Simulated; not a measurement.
# Nb2Se8Cu2Cs4S, r2SCAN: a self-consistent calculation at fixed positions

Program: an electronic-structure code (development build), plane waves with its own PAW datasets. The cell is a crystal's, with a point defect. It was generated, and needn't be a real material.

## Input

Lengths are in Å, energies in eV and positions fractional. Keys for the starting density, mixing and convergence are left out.

```yaml
crystal:
  lattice:
    - [-5.968928, 0.038883, -0.031111]
    - [3.052587, 0.057994, 13.318687]
    - [2.935942, 7.476381, 0.059687]
  atoms:
    - { symbol: Nb, position: [0.632479, 0.234862, 0.237204] }
    - { symbol: Nb, position: [0.408318, 0.746712, 0.753292] }
    - { symbol: Se, position: [0.840514, 0.367387, 0.056908] }
    - { symbol: Se, position: [0.564844, 0.369034, 0.472131] }
    - { symbol: Se, position: [0.909326, 0.145781, 0.464541] }
    - { symbol: Se, position: [0.235319, 0.149774, 0.049371] }
    - { symbol: Se, position: [0.191171, 0.638037, 0.930973] }
    - { symbol: Se, position: [0.464356, 0.645156, 0.55862] }
    - { symbol: Se, position: [0.075982, 0.855454, 0.56701] }
    - { symbol: Se, position: [0.765804, 0.851883, 0.928363] }
    - { symbol: Cu, position: [0.119705, 0.251543, 0.24119] }
    - { symbol: Cu, position: [0.894944, 0.768645, 0.76279] }
    - { symbol: Cs, position: [0.190727, 0.389172, 0.757017] }
    - { symbol: Cs, position: [0.546983, 0.09046, 0.754748] }
    - { symbol: Cs, position: [0.801105, 0.617123, 0.242177] }
    - { symbol: Cs, position: [0.428853, 0.874008, 0.250219] }
    - { symbol: S, position: [0.89132, 0.51312, 0.925338] }
kpoints:
  mp_grid: { grid: [4, 2, 3], shift: [0.0, 0.0, 0.5] }
magnetization:
  spin_polarized: false
scf:
  occupations: { method: fermi_dirac }
  lower_state_search: "off"
hamiltonian:
  pseudopotentials: { kind: paw }
  xc: r2scan
basis:
  ecutwfc: 500
```

## Result

- Free energy: -89877.7411 eV per cell, -5286.9259 eV per atom (its zero depends on the PAW datasets)
- Energy extrapolated to zero smearing: -89877.7187 eV per cell
- Valence electrons: 234
- k-points at the start of the run: 14
- Spin: not polarised

Electrons near each atom are the smooth valence density's integral over a sphere (radii in Å: Nb 1.40, Se 1.40, Cu 1.40, Cs 1.40, S 1.32). The spheres may overlap, only waves up to 11 Å⁻¹ are summed, and the values aren't ionic charges.

| Atom | Electrons |
|---|---|
| Nb 1 | 11.20 |
| Nb 2 | 11.46 |
| Se 3 | 15.23 |
| Se 4 | 14.83 |
| Se 5 | 15.07 |
| Se 6 | 15.14 |
| Se 7 | 15.30 |
| Se 8 | 15.10 |
| Se 9 | 15.05 |
| Se 10 | 15.30 |
| Cu 11 | 18.28 |
| Cu 12 | 18.64 |
| Cs 13 | 6.68 |
| Cs 14 | 6.68 |
| Cs 15 | 6.67 |
| Cs 16 | 6.68 |
| S 17 | 5.54 |

Long-wave Fourier components of the smooth valence density, as its integral over the cell times exp(-iG·r), in electrons:

| h k l | d, Å | Re | Im |
|---|---|---|---|
| 0 1 0 | 13.302 | -5.72 | 3.10 |
| 0 0 1 | 7.495 | 7.28 | 11.0 |
| 0 2 0 | 6.651 | -72.0 | 2.52 |
| 0 1 1 | 6.563 | -75.6 | 0.28 |
| 0 1 -1 | 6.497 | 65.5 | -0.41 |
| 1 -1 0 | 5.458 | 11.2 | 2.19 |
| 1 0 0 | 5.446 | 20.3 | 5.30 |
| 1 -1 -1 | 5.420 | -16.1 | -5.67 |
| 1 0 -1 | 5.390 | 18.9 | -2.57 |
| 0 2 1 | 5.004 | -4.98 | 1.44 |
| 0 2 -1 | 4.946 | 6.45 | -3.77 |
| 1 -2 0 | 4.728 | 18.2 | -4.07 |
| 1 -2 -1 | 4.716 | 15.9 | -7.72 |
| 1 1 0 | 4.705 | 10.9 | -5.22 |

This state isn't known to be the ground state.
